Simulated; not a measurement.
# Au2Li4Sb2, PBE: a self-consistent calculation at fixed positions

Program: an electronic-structure code (development build), plane waves with its own PAW datasets. The cell is strained, with displaced atoms. It was generated, and needn't be a real material.

## Input

Lengths are in Å, energies in eV and positions fractional. Keys for the starting density, mixing and convergence are left out.

```yaml
crystal:
  lattice:
    - [-6.495357, 3.210681, 3.127536]
    - [3.259102, -0.011733, 3.162116]
    - [3.245704, 3.205066, 0.001666]
  atoms:
    - { symbol: Au, position: [0.36465, 0.112701, 0.202352] }
    - { symbol: Au, position: [0.877683, 0.574815, 0.672016] }
    - { symbol: Li, position: [0.258541, 0.747204, 0.705382] }
    - { symbol: Li, position: [0.759455, 0.199886, 0.263231] }
    - { symbol: Sb, position: [0.961067, 0.985049, 0.997813] }
    - { symbol: Sb, position: [0.483548, 0.543828, 0.424726] }
    - { symbol: Li, position: [0.074106, 0.393531, 0.309511] }
    - { symbol: Li, position: [0.644998, 0.899727, 0.881009] }
kpoints:
  mp_grid: { grid: [3, 5, 5], shift: [0.5, 0.0, 0.5] }
magnetization:
  spin_polarized: false
scf:
  occupations: { method: fermi_dirac }
  lower_state_search: "off"
hamiltonian:
  pseudopotentials: { kind: paw }
  xc: pbe
basis:
  ecutwfc: 420
```

## Result

- Free energy: -40088.8263 eV per cell, -5011.1033 eV per atom (its zero depends on the PAW datasets)
- Energy extrapolated to zero smearing: -40088.8212 eV per cell
- Valence electrons: 80
- k-points at the start of the run: 38
- Spin: not polarised

Electrons near each atom are the smooth valence density's integral over a sphere (radii in Å: Au 1.40, Li 1.40, Sb 1.40). The spheres may overlap, only waves up to 11 Å⁻¹ are summed, and the values aren't ionic charges.

| Atom | Electrons |
|---|---|
| Au 1 | 18.06 |
| Au 2 | 18.05 |
| Li 3 | 3.00 |
| Li 4 | 2.87 |
| Sb 5 | 13.40 |
| Sb 6 | 13.36 |
| Li 7 | 2.87 |
| Li 8 | 3.04 |

Long-wave Fourier components of the smooth valence density, as the integral over the cell of the density times exp(-iG·r), in electrons:

| h k l | d, Å | Re | Im |
|---|---|---|---|
| 1 0 0 | 7.379 | 1.40 | 1.78 |
| 1 -1 -1 | 3.906 | 3.84 | 8.56 |
| 0 0 1 | 3.869 | -1.24 | -6.34 |
| 0 1 0 | 3.830 | -0.80 | 1.19 |
| 1 -1 0 | 3.715 | 10.4 | -16.5 |
| 0 1 1 | 3.697 | 11.1 | -20.2 |
| 1 0 -1 | 3.695 | 27.1 | -21.4 |
| 2 0 0 | 3.689 | 14.6 | 31.0 |
| 2 -1 -1 | 3.250 | -5.10 | -4.15 |
| 1 0 1 | 3.209 | -5.64 | 15.7 |
| 1 1 0 | 3.153 | -5.85 | -3.29 |
| 2 -1 0 | 2.968 | -5.40 | -2.61 |
| 2 0 -1 | 2.930 | -1.90 | 2.85 |
| 1 1 1 | 2.917 | 1.58 | 3.71 |

This state isn't known to be the ground state.
